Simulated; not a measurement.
# IrCr2, PBE: a self-consistent calculation at fixed positions

Program: an electronic-structure code (development build), plane waves with its own PAW datasets. The cell is a known structure type with other elements put in, then strained and with its atoms displaced. It was generated, and needn't be a real material.

## Input

Lengths are in Å, energies in eV and positions fractional. Keys for the starting density, mixing and convergence are left out.

```yaml
crystal:
  lattice:
    - [0.081978, 2.766995, 2.816247]
    - [2.746285, 0.06446, 2.833764]
    - [2.731143, 2.769371, 0.079602]
  atoms:
    - { symbol: Ir, position: [0.976052, 0.991888, 0.012103] }
    - { symbol: Cr, position: [0.217466, 0.247385, 0.269436] }
    - { symbol: Cr, position: [0.781354, 0.704849, 0.744669] }
kpoints:
  mp_grid: { grid: [6, 6, 6], shift: [0.0, 0.0, 0.0] }
magnetization:
  spin_polarized: false
scf:
  occupations: { method: fermi_dirac }
  lower_state_search: "off"
hamiltonian:
  pseudopotentials: { kind: paw }
  xc: pbe
basis:
  ecutwfc: 420
```

## Result

- Free energy: -18688.3940 eV per cell, -6229.4647 eV per atom (its zero depends on the PAW datasets)
- Energy extrapolated to zero smearing: -18688.3199 eV per cell
- Valence electrons: 45
- k-points at the start of the run: 112
- Spin: not polarised

Electrons near each atom are the smooth valence density's integral over a sphere (radii in Å: Ir 1.40, Cr 1.40). The spheres may overlap, only waves up to 11 Å⁻¹ are summed, and the values aren't ionic charges.

| Atom | Electrons |
|---|---|
| Ir 1 | 16.77 |
| Cr 2 | 14.18 |
| Cr 3 | 14.21 |

Long-wave Fourier components of the smooth valence density, as its integral over the cell times exp(-iG·r), in electrons:

| h k l | d, Å | Re | Im |
|---|---|---|---|
| 1 1 1 | 3.250 | 10.8 | 1.36 |
| 0 1 0 | 3.149 | 7.78 | 0.13 |
| 0 0 1 | 3.128 | 8.75 | -0.72 |
| 1 0 0 | 3.122 | 14.0 | 1.57 |
| 1 1 0 | 2.783 | -8.58 | -0.88 |
| 1 0 1 | 2.735 | -8.46 | 1.39 |
| 0 1 1 | 2.696 | -8.07 | -2.03 |
| 2 1 1 | 1.972 | 18.0 | 2.93 |
| 1 2 1 | 1.971 | 17.8 | 4.24 |
| 1 1 2 | 1.943 | 18.0 | 1.09 |
| 0 1 -1 | 1.930 | 17.6 | 3.09 |
| 1 0 -1 | 1.903 | 16.9 | 1.72 |
| 1 -1 0 | 1.897 | 16.6 | -1.21 |
| 2 2 1 | 1.702 | 4.27 | 1.42 |

This state isn't known to be the ground state.
